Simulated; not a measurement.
# Ni3Cr3H3, PBE: a self-consistent calculation at fixed positions

Program: an electronic-structure code (development build), plane waves with its own PAW datasets. The cell is a known structure type with other elements put in, then strained and with its atoms displaced. It was generated, and needn't be a real material.

## Input

Lengths are in Å, energies in eV and positions fractional. Keys for the starting density, mixing and convergence are left out.

```yaml
crystal:
  lattice:
    - [2.622716, 4.543525, 0.000744]
    - [-2.623216, 4.543814, 0.000487]
    - [0.000162, 0.000449, 3.315653]
  atoms:
    - { symbol: Ni, position: [0.225975, 0.758098, 0.046425] }
    - { symbol: Ni, position: [0.715737, 0.034283, 0.030212] }
    - { symbol: Ni, position: [0.990039, 0.243158, 0.012701] }
    - { symbol: Cr, position: [0.566884, 0.416485, 0.531951] }
    - { symbol: Cr, position: [0.413195, 0.991973, 0.483887] }
    - { symbol: Cr, position: [0.012324, 0.549123, 0.499543] }
    - { symbol: H, position: [0.318835, 0.340934, 0.956055] }
    - { symbol: H, position: [0.664971, 0.693642, 0.046347] }
    - { symbol: H, position: [0.982317, 0.005731, 0.52963] }
kpoints:
  mp_grid: { grid: [4, 4, 5], shift: [0.0, 0.0, 0.0] }
magnetization:
  spin_polarized: false
scf:
  occupations: { method: fermi_dirac }
  lower_state_search: "off"
hamiltonian:
  pseudopotentials: { kind: paw }
  xc: pbe
basis:
  ecutwfc: 420
```

## Result

- Free energy: -27695.3050 eV per cell, -3077.2561 eV per atom (its zero depends on the PAW datasets)
- Energy extrapolated to zero smearing: -27695.1211 eV per cell
- Valence electrons: 99
- k-points at the start of the run: 42
- Spin: not polarised

Electrons near each atom are the smooth valence density's integral over a sphere (radii in Å: Ni 1.38, Cr 1.40, H 0.66). The spheres may overlap, only waves up to 11 Å⁻¹ are summed, and the values aren't ionic charges.

| Atom | Electrons |
|---|---|
| Ni 1 | 18.15 |
| Ni 2 | 18.24 |
| Ni 3 | 18.29 |
| Cr 4 | 13.67 |
| Cr 5 | 13.64 |
| Cr 6 | 13.55 |
| H 7 | 0.60 |
| H 8 | 0.57 |
| H 9 | 0.56 |

Long-wave Fourier components of the smooth valence density, as its integral over the cell times exp(-iG·r), in electrons:

| h k l | d, Å | Re | Im |
|---|---|---|---|
| 1 1 0 | 4.544 | 8.42 | 0.84 |
| 0 1 0 | 4.543 | 7.47 | -5.04 |
| 1 0 0 | 4.543 | 5.84 | -1.34 |
| 0 0 1 | 3.316 | 12.6 | -6.88 |
| 1 1 1 | 2.679 | 20.0 | 0.60 |
| 1 0 1 | 2.679 | 15.3 | 0.79 |
| 0 1 1 | 2.678 | 22.8 | -6.80 |
| 0 1 -1 | 2.678 | 16.1 | 2.97 |
| 1 1 -1 | 2.678 | 18.3 | 2.97 |
| 1 0 -1 | 2.678 | 19.5 | 4.37 |
| 1 2 0 | 2.623 | -15.9 | 7.50 |
| 2 1 0 | 2.623 | -17.6 | -13.3 |
| 1 -1 0 | 2.623 | -27.1 | 9.09 |
| 2 2 0 | 2.272 | 4.05 | 3.29 |

This state isn't known to be the ground state.
